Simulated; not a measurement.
# Se2Rb4Cl12, r2SCAN: a self-consistent calculation at fixed positions

Program: an electronic-structure code (development build), plane waves with its own PAW datasets. The cell is strained, with displaced atoms. It was generated, and needn't be a real material.

## Input

Lengths are in Å, energies in eV and positions fractional. Keys for the starting density, mixing and convergence are left out.

```yaml
crystal:
  lattice:
    - [-9.899495, 4.888999, 5.074232]
    - [4.889746, 0.080443, 4.873786]
    - [4.927261, 4.801098, 0.042928]
  atoms:
    - { symbol: Se, position: [0.991022, 0.99836, 0.015699] }
    - { symbol: Se, position: [0.512799, 0.510943, 0.4914] }
    - { symbol: Rb, position: [0.12797, 0.39587, 0.363451] }
    - { symbol: Rb, position: [0.633973, 0.875359, 0.880819] }
    - { symbol: Rb, position: [0.373984, 0.142346, 0.094346] }
    - { symbol: Rb, position: [0.878585, 0.629725, 0.637588] }
    - { symbol: Cl, position: [0.389366, 0.605836, 0.607735] }
    - { symbol: Cl, position: [0.866405, 0.120668, 0.129794] }
    - { symbol: Cl, position: [0.106358, 0.901206, 0.334525] }
    - { symbol: Cl, position: [0.619117, 0.36499, 0.868517] }
    - { symbol: Cl, position: [0.124026, 0.878931, 0.890889] }
    - { symbol: Cl, position: [0.619665, 0.387589, 0.366437] }
    - { symbol: Cl, position: [0.391524, 0.648256, 0.115907] }
    - { symbol: Cl, position: [0.894631, 0.117071, 0.636618] }
    - { symbol: Cl, position: [0.109855, 0.358841, 0.871972] }
    - { symbol: Cl, position: [0.629102, 0.86649, 0.374978] }
    - { symbol: Cl, position: [0.378395, 0.154862, 0.608758] }
    - { symbol: Cl, position: [0.878443, 0.650948, 0.108158] }
kpoints:
  mp_grid: { grid: [2, 3, 3], shift: [0.0, 0.0, 0.5] }
magnetization:
  spin_polarized: false
scf:
  occupations: { method: fermi_dirac, width: 0.0117 }
  lower_state_search: "off"
hamiltonian:
  pseudopotentials: { kind: paw }
  xc: r2scan
basis:
  ecutwfc: 500
```

## Result

- Free energy: -37092.6166 eV per cell, -2060.7009 eV per atom (its zero depends on the PAW datasets)
- Energy extrapolated to zero smearing: -37092.6166 eV per cell
- Valence electrons: 152
- k-points at the start of the run: 10
- Spin: not polarised

Electrons near each atom are the smooth valence density's integral over a sphere (radii in Å: Se 1.40, Rb 1.40, Cl 1.28). The spheres may overlap, only waves up to 11 Å⁻¹ are summed, and the values aren't ionic charges.

| Atom | Electrons |
|---|---|
| Se 1 | 15.29 |
| Se 2 | 15.13 |
| Rb 3 | 7.46 |
| Rb 4 | 7.46 |
| Rb 5 | 7.46 |
| Rb 6 | 7.46 |
| Cl 7 | 6.28 |
| Cl 8 | 6.21 |
| Cl 9 | 6.38 |
| Cl 10 | 6.24 |
| Cl 11 | 6.20 |
| Cl 12 | 6.27 |
| Cl 13 | 6.22 |
| Cl 14 | 6.29 |
| Cl 15 | 6.25 |
| Cl 16 | 6.24 |
| Cl 17 | 6.22 |
| Cl 18 | 6.27 |

Long-wave Fourier components of the smooth valence density, as the integral over the cell of the density times exp(-iG·r), in electrons:

| h k l | d, Å | Re | Im |
|---|---|---|---|
| 1 0 0 | 11.461 | 0.60 | 3.57 |
| 1 -1 -1 | 5.920 | -3.20 | 0.37 |
| 0 1 0 | 5.832 | 0.30 | 0.69 |
| 0 0 1 | 5.771 | 3.34 | -2.44 |
| 2 0 0 | 5.731 | 33.3 | -0.66 |
| 0 1 1 | 5.668 | 33.9 | -1.02 |
| 1 0 -1 | 5.599 | 29.7 | 0.05 |
| 1 -1 0 | 5.543 | 34.3 | 0.71 |
| 2 -1 -1 | 4.929 | 22.5 | 0.31 |
| 1 1 0 | 4.911 | 22.6 | 0.94 |
| 1 0 1 | 4.801 | 23.0 | -0.79 |
| 1 1 1 | 4.520 | -0.05 | -1.87 |
| 2 0 -1 | 4.518 | 1.30 | 3.51 |
| 2 -1 0 | 4.431 | -1.52 | 2.19 |

This state isn't known to be the ground state.
